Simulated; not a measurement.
# P8Ba6, PBE: a self-consistent calculation at fixed positions

Program: an electronic-structure code (development build), plane waves with its own PAW datasets. The cell matches entry 1537252 of the Crystallography Open Database, at 0.983 times its volume per atom.

## Input

Lengths are in Å, energies in eV and positions fractional. Keys for the starting density, mixing and convergence are left out.

```yaml
crystal:
  lattice:
    - [-7.384018, 0.0, 3.057822]
    - [0.0, 0.0, 6.115644]
    - [0.0, 9.067063, 3.057822]
  atoms:
    - { symbol: P, position: [0.3066, 0.4442, 0.8478] }
    - { symbol: P, position: [0.6934, 0.5986, 0.1522] }
    - { symbol: P, position: [0.1934, 0.0008, 0.3478] }
    - { symbol: P, position: [0.8066, 0.542, 0.6522] }
    - { symbol: P, position: [0.8436, 0.8223, 0.0048] }
    - { symbol: P, position: [0.1564, 0.6707, 0.9952] }
    - { symbol: P, position: [0.6564, 0.9159, 0.5048] }
    - { symbol: P, position: [0.3436, 0.0771, 0.4952] }
    - { symbol: Ba, position: [0.50936, 0.16984, 0.16252] }
    - { symbol: Ba, position: [0.49064, 0.84172, 0.83748] }
    - { symbol: Ba, position: [0.99064, 0.9292, 0.66252] }
    - { symbol: Ba, position: [0.00936, 0.58236, 0.33748] }
    - { symbol: Ba, position: [0.0, 0.25, 0.0] }
    - { symbol: Ba, position: [0.5, 0.5, 0.5] }
kpoints:
  mp_grid: { grid: [3, 4, 2], shift: [0.0, 0.5, 0.5] }
magnetization:
  spin_polarized: false
scf:
  occupations: { method: fermi_dirac }
  lower_state_search: "off"
hamiltonian:
  pseudopotentials: { kind: paw }
  xc: pbe
basis:
  ecutwfc: 420
```

## Result

- Free energy: -41756.6850 eV per cell, -2982.6204 eV per atom (its zero depends on the PAW datasets)
- Energy extrapolated to zero smearing: -41756.6778 eV per cell
- Valence electrons: 100
- k-points at the start of the run: 12
- Spin: not polarised

Electrons near each atom are the smooth valence density's integral over a sphere (radii in Å: P 1.39, Ba 1.40). The spheres may overlap, only waves up to 11 Å⁻¹ are summed, and the values aren't ionic charges.

| Atom | Electrons |
|---|---|
| P 1 | 4.56 |
| P 2 | 4.56 |
| P 3 | 4.56 |
| P 4 | 4.56 |
| P 5 | 4.67 |
| P 6 | 4.67 |
| P 7 | 4.67 |
| P 8 | 4.67 |
| Ba 9 | 7.40 |
| Ba 10 | 7.40 |
| Ba 11 | 7.40 |
| Ba 12 | 7.40 |
| Ba 13 | 7.41 |
| Ba 14 | 7.41 |

Long-wave Fourier components of the smooth valence density, as its integral over the cell times exp(-iG·r), in electrons:

| h k l | d, Å | Re | Im |
|---|---|---|---|
| 1 0 1 | 5.726 | 4.71 | 0.00 |
| 1 0 -1 | 5.726 | 4.71 | 0.00 |
| 0 1 0 | 5.394 | 0.19 | 7.91 |
| 0 1 1 | 5.394 | -7.91 | 0.19 |
| 1 1 0 | 5.394 | -7.91 | 0.19 |
| 1 1 1 | 5.394 | 0.19 | 7.91 |
| 0 0 2 | 4.534 | 9.59 | 0.00 |
| 0 1 2 | 4.128 | -6.07 | -5.88 |
| 0 1 -1 | 4.128 | 5.88 | -6.07 |
| 1 1 2 | 4.128 | 5.88 | -6.07 |
| 1 1 -1 | 4.128 | -6.07 | -5.88 |
| 1 0 2 | 3.864 | 11.4 | 0.00 |
| 1 0 -2 | 3.864 | -11.4 | 0.00 |
| 1 -1 0 | 3.752 | 3.70 | -4.54 |

This state isn't known to be the ground state.
